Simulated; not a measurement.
# NbH2, a composed functional: a self-consistent calculation at fixed positions

Program: an electronic-structure code (development build), plane waves with its own PAW datasets. The cell is strained, with displaced atoms. It was generated, and needn't be a real material.

## Input

Lengths are in Å, energies in eV and positions fractional. Keys for the starting density, mixing and convergence are left out.

```yaml
crystal:
  lattice:
    - [-0.001374, 2.319093, 2.328184]
    - [2.310234, 0.026164, 2.300647]
    - [2.366437, 2.347759, -0.03004]
  atoms:
    - { symbol: Nb, position: [0.973883, 0.049663, 0.970172], spin: 1.0 }
    - { symbol: H, position: [0.269958, 0.217511, 0.261772], spin: 0.0 }
    - { symbol: H, position: [0.743648, 0.784841, 0.774094], spin: 0.0 }
kpoints:
  mp_grid: { grid: [7, 7, 7], shift: [0, 0, 0] }
magnetization:
  spin_polarized: true
scf:
  occupations: { method: fermi_dirac, width: 0.0165 }
hamiltonian:
  pseudopotentials: { kind: paw }
  xc:
    exchange: pbe
    correlation: pbe
    exx: { coeff: 0.236, omega: 0.108 }
basis:
  ecutwfc: 420
```

## Result

- Free energy: -4586.4801 eV per cell, -1528.8267 eV per atom (its zero depends on the PAW datasets)
- Energy extrapolated to zero smearing: -4586.4800 eV per cell
- Valence electrons: 15
- k-points at the start of the run: 172
- Spin: collinear
- Total spin moment of the cell: about -0.2 μB

Electrons near each atom are the smooth valence density's integral over a sphere (radii in Å: Nb 1.40, H 0.66). The spheres may overlap, only waves up to 11 Å⁻¹ are summed, and the values aren't ionic charges. The spin moments are the program's own, from other spheres that don't overlap.

| Atom | Electrons | Spin moment, μB |
|---|---|---|
| Nb 1 | 11.36 | -0.06 |
| H 2 | 0.73 | 0.00 |
| H 3 | 0.74 | 0.00 |

Long-wave Fourier components of the smooth valence density, as its integral over the cell times exp(-iG·r), in electrons:

| h k l | d, Å | Re | Im |
|---|---|---|---|
| 0 0 1 | 2.734 | 5.94 | 1.13 |
| 1 0 0 | 2.689 | 5.67 | 0.98 |
| 1 1 1 | 2.688 | 5.63 | 0.28 |
| 0 1 0 | 2.648 | 5.70 | -1.77 |
| 0 1 1 | 2.338 | 3.78 | -0.48 |
| 1 1 0 | 2.329 | 3.70 | -0.66 |
| 1 0 1 | 2.320 | 3.44 | 1.84 |
| 1 0 -1 | 1.671 | 3.14 | -0.01 |
| 1 1 2 | 1.667 | 3.04 | 0.35 |
| 0 1 -1 | 1.644 | 2.75 | -1.06 |
| 2 1 1 | 1.643 | 2.96 | 0.32 |
| 1 2 1 | 1.630 | 2.81 | -0.72 |
| 1 -1 0 | 1.628 | 2.67 | 1.02 |
| 0 1 2 | 1.427 | 1.38 | 0.11 |

This state isn't known to be the ground state.
